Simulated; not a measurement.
# Sn2ZnNa6, PBE: a self-consistent calculation at fixed positions

Program: an electronic-structure code (development build), plane waves with its own PAW datasets. The cell matches entry 4101591 of the Crystallography Open Database, at 0.998 times its volume per atom.

## Input

Lengths are in Å, energies in eV and positions fractional. Keys for the starting density, mixing and convergence are left out.

```yaml
crystal:
  lattice:
    - [0.0, 5.470333, 0.0]
    - [5.035769, -2.735166, 0.0]
    - [1.307101, 0.0, -9.21875]
  atoms:
    - { symbol: Sn, position: [0.14474, 0.28948, 0.75097] }
    - { symbol: Sn, position: [0.85526, 0.71052, 0.24903] }
    - { symbol: Zn, position: [0.0, 0.0, 0.0] }
    - { symbol: Na, position: [0.4703, 0.9406, 0.7247] }
    - { symbol: Na, position: [0.5297, 0.0594, 0.2753] }
    - { symbol: Na, position: [0.2926, 0.5852, 0.0705] }
    - { symbol: Na, position: [0.7074, 0.4148, 0.9295] }
    - { symbol: Na, position: [0.1736, 0.3472, 0.4092] }
    - { symbol: Na, position: [0.8264, 0.6528, 0.5908] }
kpoints:
  mp_grid: { grid: [4, 4, 2], shift: [0.0, 0.5, 0.0] }
magnetization:
  spin_polarized: false
scf:
  occupations: { method: fermi_dirac }
  lower_state_search: "off"
hamiltonian:
  pseudopotentials: { kind: paw }
  xc: pbe
basis:
  ecutwfc: 420
```

## Result

- Free energy: -24287.4816 eV per cell, -2698.6091 eV per atom (its zero depends on the PAW datasets)
- Energy extrapolated to zero smearing: -24287.4570 eV per cell
- Valence electrons: 94
- k-points at the start of the run: 12
- Spin: not polarised

Electrons near each atom are the smooth valence density's integral over a sphere (radii in Å: Sn 1.40, Zn 1.40, Na 1.40). The spheres may overlap, only waves up to 11 Å⁻¹ are summed, and the values aren't ionic charges.

| Atom | Electrons |
|---|---|
| Sn 1 | 12.28 |
| Sn 2 | 12.28 |
| Zn 3 | 11.19 |
| Na 4 | 8.26 |
| Na 5 | 8.26 |
| Na 6 | 8.26 |
| Na 7 | 8.26 |
| Na 8 | 8.23 |
| Na 9 | 8.23 |

Long-wave Fourier components of the smooth valence density, as its integral over the cell times exp(-iG·r), in electrons:

| h k l | d, Å | Re | Im |
|---|---|---|---|
| 0 0 1 | 9.219 | 9.99 | 0.00 |
| 0 1 0 | 4.986 | -3.09 | 0.00 |
| 1 -1 0 | 4.796 | 11.9 | 0.00 |
| 1 0 0 | 4.796 | 11.9 | 0.00 |
| 0 1 1 | 4.668 | 15.8 | 0.00 |
| 0 0 2 | 4.609 | -10.4 | 0.00 |
| 1 0 1 | 4.377 | 9.05 | 0.00 |
| 1 -1 -1 | 4.377 | 9.05 | 0.00 |
| 0 1 -1 | 4.149 | -8.28 | 0.00 |
| 1 -1 1 | 4.142 | -2.99 | 0.00 |
| 1 0 -1 | 4.142 | -2.99 | 0.00 |
| 0 1 2 | 3.650 | 8.17 | 0.00 |
| 1 0 2 | 3.442 | 11.5 | 0.00 |
| 1 -1 -2 | 3.442 | 11.5 | 0.00 |

This state isn't known to be the ground state.
